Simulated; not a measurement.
# Au4Mg2Sn2, PBE with spin-orbit coupling: a self-consistent calculation at fixed positions

Program: an electronic-structure code (development build), plane waves with its own PAW datasets. The cell is a known structure type with other elements put in, then strained and with its atoms displaced. It was generated, and needn't be a real material.

## Input

Lengths are in Å, energies in eV and positions fractional. Keys for the starting density, mixing and convergence are left out.

```yaml
crystal:
  lattice:
    - [2.166264, 3.809768, 0.001448]
    - [-2.334256, 3.906759, 0.015693]
    - [-0.027637, 0.019201, 8.961709]
  atoms:
    - { symbol: Au, position: [0.319903, 0.328781, 0.090502] }
    - { symbol: Au, position: [0.679182, 0.640583, 0.58806] }
    - { symbol: Au, position: [0.307974, 0.33379, 0.411126] }
    - { symbol: Au, position: [0.662421, 0.677902, 0.940367] }
    - { symbol: Mg, position: [0.663297, 0.670609, 0.251622] }
    - { symbol: Mg, position: [0.330722, 0.341152, 0.749329] }
    - { symbol: Sn, position: [0.029905, 0.978578, 0.998518] }
    - { symbol: Sn, position: [0.981025, 0.991979, 0.494211] }
kpoints:
  mp_grid: { grid: [5, 5, 2], shift: [0.0, 0.0, 0.0] }
magnetization:
  noncollinear: true
  spin_orbit: true
scf:
  occupations: { method: fermi_dirac }
hamiltonian:
  pseudopotentials: { kind: paw_fr }
  xc: pbe
basis:
  ecutwfc: 420
```

## Result

- Free energy: -68648.6883 eV per cell, -8581.0860 eV per atom (its zero depends on the PAW datasets)
- Energy extrapolated to zero smearing: -68648.6275 eV per cell
- Valence electrons: 124
- k-points at the start of the run: 26
- Spin: spinor wavefunctions, with every site's spin moment under 0.01 μB

Electrons near each atom are the smooth valence density's integral over a sphere (radii in Å: Au 1.40, Mg 1.40, Sn 1.40). The spheres may overlap, only waves up to 11 Å⁻¹ are summed, and the values aren't ionic charges.

| Atom | Electrons |
|---|---|
| Au 1 | 18.02 |
| Au 2 | 17.98 |
| Au 3 | 18.02 |
| Au 4 | 18.09 |
| Mg 5 | 8.91 |
| Mg 6 | 8.81 |
| Sn 7 | 12.55 |
| Sn 8 | 12.46 |

Long-wave Fourier components of the smooth valence density, as its integral over the cell times exp(-iG·r), in electrons:

| h k l | d, Å | Re | Im |
|---|---|---|---|
| 0 0 1 | 8.961 | 1.19 | -3.52 |
| 0 0 2 | 4.481 | 35.5 | -2.30 |
| 0 1 0 | 3.960 | -17.5 | 1.12 |
| 1 1 0 | 3.856 | -18.8 | -1.10 |
| 1 0 0 | 3.814 | -12.8 | -1.97 |
| 0 1 1 | 3.632 | -7.35 | 2.71 |
| 0 1 -1 | 3.612 | 11.6 | 3.41 |
| 1 1 1 | 3.547 | 7.34 | 1.16 |
| 1 1 -1 | 3.536 | -9.80 | -5.10 |
| 1 0 -1 | 3.513 | 7.97 | -2.12 |
| 1 0 1 | 3.505 | -12.7 | -2.13 |
| 0 0 3 | 2.987 | 6.11 | -1.66 |
| 0 1 2 | 2.978 | 11.8 | 7.81 |
| 0 1 -2 | 2.956 | 10.9 | 0.55 |

This state isn't known to be the ground state.
